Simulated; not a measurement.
# Co2P4, PBE0: a self-consistent calculation at fixed positions

Program: an electronic-structure code (development build), plane waves with its own PAW datasets. The cell is a known structure type with other elements put in, then strained and with its atoms displaced. It was generated, and needn't be a real material.

## Input

Lengths are in Å, energies in eV and positions fractional. Keys for the starting density, mixing and convergence are left out.

```yaml
crystal:
  lattice:
    - [5.12857, 0.04713, 0.016285]
    - [0.054264, 5.894003, 0.009232]
    - [0.009137, 0.004499, 2.880559]
  atoms:
    - { symbol: Co, position: [0.043617, 0.013315, 0.950087], spin: 3.0 }
    - { symbol: Co, position: [0.466203, 0.494409, 0.380549], spin: 3.0 }
    - { symbol: P, position: [0.14413, 0.334696, 0.005799], spin: 0.0 }
    - { symbol: P, position: [0.806474, 0.6253, 0.039591], spin: 0.0 }
    - { symbol: P, position: [0.638865, 0.131792, 0.478243], spin: 0.0 }
    - { symbol: P, position: [0.319531, 0.879274, 0.374373], spin: 0.0 }
kpoints:
  mp_grid: { grid: [4, 3, 6], shift: [0, 0, 0] }
magnetization:
  spin_polarized: true
scf:
  occupations: { method: fermi_dirac }
hamiltonian:
  pseudopotentials: { kind: paw }
  xc: pbe0
basis:
  ecutwfc: 420
```

## Result

- Free energy: -13273.8505 eV per cell, -2212.3084 eV per atom (its zero depends on the PAW datasets)
- Energy extrapolated to zero smearing: -13273.8449 eV per cell
- Valence electrons: 54
- k-points at the start of the run: 38
- Spin: collinear
- Total spin moment of the cell: about 0.8 μB

Electrons near each atom are the smooth valence density's integral over a sphere (radii in Å: Co 1.39, P 1.39). The spheres may overlap, only waves up to 11 Å⁻¹ are summed, and the values aren't ionic charges. The spin moments are the program's own, from other spheres that don't overlap.

| Atom | Electrons | Spin moment, μB |
|---|---|---|
| Co 1 | 17.52 | 0.10 |
| Co 2 | 17.13 | 1.04 |
| P 3 | 4.98 | -0.03 |
| P 4 | 4.49 | -0.03 |
| P 5 | 4.50 | -0.04 |
| P 6 | 5.00 | -0.03 |

Long-wave Fourier components of the smooth valence density, as its integral over the cell times exp(-iG·r), in electrons:

| h k l | d, Å | Re | Im |
|---|---|---|---|
| 0 1 0 | 5.893 | 0.70 | -2.63 |
| 1 0 0 | 5.128 | -0.57 | -7.33 |
| 1 1 0 | 3.904 | 23.1 | -2.89 |
| 1 -1 0 | 3.834 | 24.6 | -1.03 |
| 0 2 0 | 2.947 | 24.0 | -1.43 |
| 0 0 1 | 2.881 | 3.20 | -6.47 |
| 0 1 1 | 2.591 | 17.4 | 10.4 |
| 0 1 -1 | 2.585 | 16.1 | -11.6 |
| 1 2 0 | 2.575 | 2.76 | -7.52 |
| 2 0 0 | 2.564 | 18.2 | -2.01 |
| 1 -2 0 | 2.535 | -3.64 | -3.00 |
| 1 0 1 | 2.518 | 19.6 | 10.1 |
| 1 0 -1 | 2.505 | 21.6 | -12.5 |
| 2 1 0 | 2.367 | -3.11 | -12.0 |

This state isn't known to be the ground state.
